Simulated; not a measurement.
# Cu6P2S8, a composed functional: a self-consistent calculation at fixed positions

Program: an electronic-structure code (development build), plane waves with its own PAW datasets. The cell is a known structure type with other elements put in, at an estimated volume. It was generated, and needn't be a real material.

## Input

Lengths are in Å, energies in eV and positions fractional. Keys for the starting density, mixing and convergence are left out.

```yaml
crystal:
  lattice:
    - [7.387337, 0.0, 0.0]
    - [0.0, 6.393017, 0.0]
    - [0.0, 0.0, 6.124282]
  atoms:
    - { symbol: Cu, position: [0.0, 0.167, 0.5] }
    - { symbol: Cu, position: [0.5, 0.833, 0.0] }
    - { symbol: Cu, position: [0.249, 0.331, 0.0] }
    - { symbol: Cu, position: [0.251, 0.669, 0.5] }
    - { symbol: Cu, position: [0.751, 0.331, 0.0] }
    - { symbol: Cu, position: [0.749, 0.669, 0.5] }
    - { symbol: P, position: [0.0, 0.834, 0.0] }
    - { symbol: P, position: [0.5, 0.166, 0.5] }
    - { symbol: S, position: [0.0, 0.832, 0.374] }
    - { symbol: S, position: [0.5, 0.168, 0.874] }
    - { symbol: S, position: [0.0, 0.167, 0.874] }
    - { symbol: S, position: [0.5, 0.833, 0.374] }
    - { symbol: S, position: [0.249, 0.332, 0.376] }
    - { symbol: S, position: [0.251, 0.668, 0.876] }
    - { symbol: S, position: [0.751, 0.332, 0.376] }
    - { symbol: S, position: [0.749, 0.668, 0.876] }
kpoints:
  mp_grid: { grid: [3, 3, 3], shift: [0.0, 0.0, 0.5] }
magnetization:
  spin_polarized: false
scf:
  occupations: { method: fermi_dirac }
  lower_state_search: "off"
hamiltonian:
  pseudopotentials: { kind: paw }
  xc: { exchange: pbe, correlation: lda }
basis:
  ecutwfc: 420
```

## Result

- Free energy: -48838.5973 eV per cell, -3052.4123 eV per atom (its zero depends on the PAW datasets)
- Energy extrapolated to zero smearing: -48838.5529 eV per cell
- Valence electrons: 172
- k-points at the start of the run: 8
- Spin: not polarised

Electrons near each atom are the smooth valence density's integral over a sphere (radii in Å: Cu 1.40, P 1.39, S 1.32). The spheres may overlap, only waves up to 11 Å⁻¹ are summed, and the values aren't ionic charges.

| Atom | Electrons |
|---|---|
| Cu 1 | 18.90 |
| Cu 2 | 18.90 |
| Cu 3 | 18.88 |
| Cu 4 | 18.88 |
| Cu 5 | 18.88 |
| Cu 6 | 18.88 |
| P 7 | 4.66 |
| P 8 | 4.66 |
| S 9 | 5.51 |
| S 10 | 5.51 |
| S 11 | 5.52 |
| S 12 | 5.52 |
| S 13 | 5.50 |
| S 14 | 5.50 |
| S 15 | 5.50 |
| S 16 | 5.50 |

Long-wave Fourier components of the smooth valence density, as its integral over the cell times exp(-iG·r), in electrons:

| h k l | d, Å | Re | Im |
|---|---|---|---|
| 0 1 0 | 6.393 | -12.9 | 0.00 |
| 1 1 0 | 4.834 | 0.00 | -24.3 |
| 1 -1 0 | 4.834 | 0.00 | 24.3 |
| 1 0 1 | 4.715 | -27.1 | -0.08 |
| 1 0 -1 | 4.715 | -27.1 | 0.08 |
| 0 1 1 | 4.423 | 0.16 | -24.0 |
| 0 1 -1 | 4.423 | -0.16 | -24.0 |
| 1 1 1 | 3.795 | -13.5 | -0.01 |
| 1 1 -1 | 3.795 | -13.5 | 0.01 |
| 1 -1 1 | 3.795 | -13.5 | -0.01 |
| 1 -1 -1 | 3.795 | -13.5 | 0.01 |
| 2 0 0 | 3.694 | -27.0 | 0.00 |
| 2 1 0 | 3.198 | 57.6 | 0.00 |
| 2 -1 0 | 3.198 | 57.6 | 0.00 |

This state isn't known to be the ground state.
